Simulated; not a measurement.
# Sc2Au2Si2, a composed functional: a self-consistent calculation at fixed positions

Program: an electronic-structure code (development build), plane waves with its own PAW datasets. The cell matches entry 1510292 of the Crystallography Open Database, at 0.971 times its volume per atom.

## Input

Lengths are in Å, energies in eV and positions fractional. Keys for the starting density, mixing and convergence are left out.

```yaml
crystal:
  lattice:
    - [4.170187, 0.0, 0.0]
    - [-2.085093, 3.611489, 0.0]
    - [0.0, 0.0, 6.735466]
  atoms:
    - { symbol: Sc, position: [0.0, 0.0, 0.5] }
    - { symbol: Au, position: [0.6667, 0.3333, 0.2158] }
    - { symbol: Au, position: [0.6666, 0.3333, 0.7842] }
    - { symbol: Sc, position: [0.0, 0.0, 0.0] }
    - { symbol: Si, position: [0.3333, 0.6667, 0.297] }
    - { symbol: Si, position: [0.3334, 0.6667, 0.703] }
kpoints:
  mp_grid: { grid: [5, 5, 3], shift: [0.0, 0.0, 0.0] }
magnetization:
  spin_polarized: false
scf:
  occupations: { method: fermi_dirac, width: 0.0459 }
  lower_state_search: "off"
hamiltonian:
  pseudopotentials: { kind: paw }
  xc: { exchange: { b88: 0.33, rpw86: 0.67 }, correlation: pbe }
basis:
  ecutwfc: 420
```

## Result

- Free energy: -32027.5502 eV per cell, -5337.9250 eV per atom (its zero depends on the PAW datasets)
- Energy extrapolated to zero smearing: -32027.5435 eV per cell
- Valence electrons: 68
- k-points at the start of the run: 24
- Spin: not polarised

Electrons near each atom are the smooth valence density's integral over a sphere (radii in Å: Sc 1.40, Au 1.40, Si 1.40). The spheres may overlap, only waves up to 11 Å⁻¹ are summed, and the values aren't ionic charges.

| Atom | Electrons |
|---|---|
| Sc 1 | 9.70 |
| Au 2 | 18.19 |
| Au 3 | 18.19 |
| Sc 4 | 9.66 |
| Si 5 | 3.68 |
| Si 6 | 3.68 |

Long-wave Fourier components of the smooth valence density, as its integral over the cell times exp(-iG·r), in electrons:

| h k l | d, Å | Re | Im |
|---|---|---|---|
| 0 0 1 | 6.736 | 5.45 | 0.00 |
| 0 1 0 | 3.611 | -0.54 | -20.4 |
| 1 0 0 | 3.611 | -0.55 | 20.4 |
| 1 -1 0 | 3.611 | -0.55 | -20.4 |
| 0 0 2 | 3.368 | -11.8 | 0.00 |
| 0 1 1 | 3.183 | -2.24 | -5.22 |
| 0 1 -1 | 3.183 | -2.24 | -5.22 |
| 1 0 1 | 3.183 | -2.24 | 5.21 |
| 1 0 -1 | 3.183 | -2.25 | 5.23 |
| 1 -1 1 | 3.183 | -2.24 | -5.21 |
| 1 -1 -1 | 3.183 | -2.25 | -5.23 |
| 0 1 2 | 2.463 | 19.4 | 14.2 |
| 0 1 -2 | 2.463 | 19.4 | 14.2 |
| 1 0 2 | 2.463 | 19.5 | -14.2 |

This state isn't known to be the ground state.
